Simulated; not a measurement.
# PaNa3F8, r2SCAN: a self-consistent calculation at fixed positions

Program: an electronic-structure code (development build), plane waves with its own PAW datasets. The cell is strained, with displaced atoms. It was generated, and needn't be a real material.

## Input

Lengths are in Å, energies in eV and positions fractional. Keys for the starting density, mixing and convergence are left out.

```yaml
crystal:
  lattice:
    - [-0.079788, 5.489491, -0.106288]
    - [5.445412, -0.079788, 0.112504]
    - [2.570668, 2.8108, -5.514577]
  atoms:
    - { symbol: Pa, position: [0.997395, 0.00497, 0.980311] }
    - { symbol: Na, position: [0.254082, 0.740397, 0.496709] }
    - { symbol: Na, position: [0.755825, 0.276688, 0.493449] }
    - { symbol: Na, position: [0.428946, 0.513452, 0.02881] }
    - { symbol: F, position: [0.337306, 0.350286, 0.758214] }
    - { symbol: F, position: [0.372002, 0.927205, 0.756649] }
    - { symbol: F, position: [0.840222, 0.836056, 0.8257] }
    - { symbol: F, position: [0.88203, 0.35759, 0.777998] }
    - { symbol: F, position: [0.643773, 0.098683, 0.221596] }
    - { symbol: F, position: [0.626681, 0.603722, 0.274144] }
    - { symbol: F, position: [0.111275, 0.617001, 0.22504] }
    - { symbol: F, position: [0.143319, 0.131261, 0.229379] }
kpoints:
  mp_grid: { grid: [4, 4, 3], shift: [0.0, 0.5, 0.0] }
magnetization:
  spin_polarized: false
scf:
  occupations: { method: fermi_dirac, width: 0.0468 }
  lower_state_search: "off"
hamiltonian:
  pseudopotentials: { kind: paw }
  xc: r2scan
basis:
  ecutwfc: 500
```

## Result

- Free energy: -24620.0752 eV per cell, -2051.6729 eV per atom (its zero depends on the PAW datasets)
- Energy extrapolated to zero smearing: -24620.0752 eV per cell
- Valence electrons: 96
- k-points at the start of the run: 24
- Spin: not polarised

Electrons near each atom are the smooth valence density's integral over a sphere (radii in Å: Pa 1.40, Na 1.40, F 0.96). The spheres may overlap, only waves up to 11 Å⁻¹ are summed, and the values aren't ionic charges.

| Atom | Electrons |
|---|---|
| Pa 1 | 9.79 |
| Na 2 | 8.28 |
| Na 3 | 8.38 |
| Na 4 | 8.65 |
| F 5 | 6.77 |
| F 6 | 6.78 |
| F 7 | 6.80 |
| F 8 | 6.75 |
| F 9 | 6.75 |
| F 10 | 6.73 |
| F 11 | 6.76 |
| F 12 | 6.72 |

Long-wave Fourier components of the smooth valence density, as its integral over the cell times exp(-iG·r), in electrons:

| h k l | d, Å | Re | Im |
|---|---|---|---|
| 0 0 1 | 5.511 | 7.67 | -1.62 |
| 1 0 1 | 4.986 | 5.60 | 0.21 |
| 0 1 0 | 4.958 | -0.41 | -1.68 |
| 1 0 0 | 4.838 | 2.03 | -3.13 |
| 0 1 1 | 4.803 | 6.85 | 4.29 |
| 1 -1 0 | 3.918 | -1.01 | 3.03 |
| 1 1 1 | 3.810 | -1.36 | 1.52 |
| 1 -1 1 | 3.281 | 26.0 | 3.93 |
| 1 1 0 | 3.137 | 17.6 | 0.43 |
| 1 1 2 | 3.131 | 33.0 | 2.07 |
| 1 -1 -1 | 3.112 | 22.4 | 4.69 |
| 1 0 2 | 3.107 | -7.84 | 4.05 |
| 0 1 -1 | 3.103 | -0.13 | -2.45 |
| 1 0 -1 | 3.001 | 0.58 | -2.56 |

This state isn't known to be the ground state.
